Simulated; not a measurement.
# O3Dy2, a composed functional: a self-consistent calculation at fixed positions

Program: an electronic-structure code (development build), plane waves with its own PAW datasets. The cell is a known structure type with other elements put in, at an estimated volume. It was generated, and needn't be a real material.

## Input

Lengths are in Å, energies in eV and positions fractional. Keys for the starting density, mixing and convergence are left out.

```yaml
crystal:
  lattice:
    - [1.979128, 3.427948, 0.0]
    - [-1.979128, 3.427948, 0.0]
    - [0.0, 0.0, 6.10327]
  atoms:
    - { symbol: O, position: [0.0, 0.0, 0.0] }
    - { symbol: O, position: [0.3333, 0.3334, 0.6488] }
    - { symbol: O, position: [0.6667, 0.6666, 0.3512] }
    - { symbol: Dy, position: [0.3333, 0.3334, 0.2422], spin: 5.0 }
    - { symbol: Dy, position: [0.6667, 0.6666, 0.7578], spin: -5.0 }
kpoints:
  mp_grid: { grid: [5, 5, 3], shift: [0, 0, 0] }
magnetization:
  spin_polarized: true
scf:
  occupations: { method: fermi_dirac }
hamiltonian:
  pseudopotentials: { kind: paw }
  xc: { preset: r2scan0, exx: 0.076 }
basis:
  ecutwfc: 500
```

## Result

- Free energy: -22949.1528 eV per cell, -4589.8306 eV per atom (its zero depends on the PAW datasets)
- Energy extrapolated to zero smearing: -22949.1528 eV per cell
- Valence electrons: 58
- k-points at the start of the run: 24
- Spin: collinear
- Total spin moment of the cell: about 0.0 μB

Electrons near each atom are the smooth valence density's integral over a sphere (radii in Å: O 0.95, Dy 1.40). The spheres may overlap, only waves up to 11 Å⁻¹ are summed, and the values aren't ionic charges. The spin moments are the program's own, from other spheres that don't overlap.

| Atom | Electrons | Spin moment, μB |
|---|---|---|
| O 1 | 5.58 | 0.00 |
| O 2 | 5.68 | 0.00 |
| O 3 | 5.68 | 0.00 |
| Dy 4 | 17.53 | 4.95 |
| Dy 5 | 17.53 | -4.95 |

Long-wave Fourier components of the smooth valence density, as its integral over the cell times exp(-iG·r), in electrons:

| h k l | d, Å | Re | Im |
|---|---|---|---|
| 0 0 1 | 6.103 | 0.57 | 0.00 |
| 0 1 0 | 3.428 | -13.6 | -0.01 |
| 1 0 0 | 3.428 | -13.6 | 0.01 |
| 1 1 0 | 3.428 | -13.6 | 0.00 |
| 0 0 2 | 3.052 | -23.4 | 0.00 |
| 0 1 1 | 2.989 | -8.40 | 0.01 |
| 0 1 -1 | 2.989 | 21.9 | 0.00 |
| 1 0 1 | 2.989 | -8.41 | -0.01 |
| 1 0 -1 | 2.989 | 21.9 | 0.00 |
| 1 1 1 | 2.989 | 21.9 | 0.00 |
| 1 1 -1 | 2.989 | -8.39 | 0.00 |
| 0 1 2 | 2.279 | 6.87 | 0.04 |
| 0 1 -2 | 2.279 | 22.2 | 0.00 |
| 1 0 2 | 2.279 | 6.86 | -0.04 |

This state isn't known to be the ground state. A hybrid can settle in a wrong state on a partly filled d or f shell, so these values are doubtful.
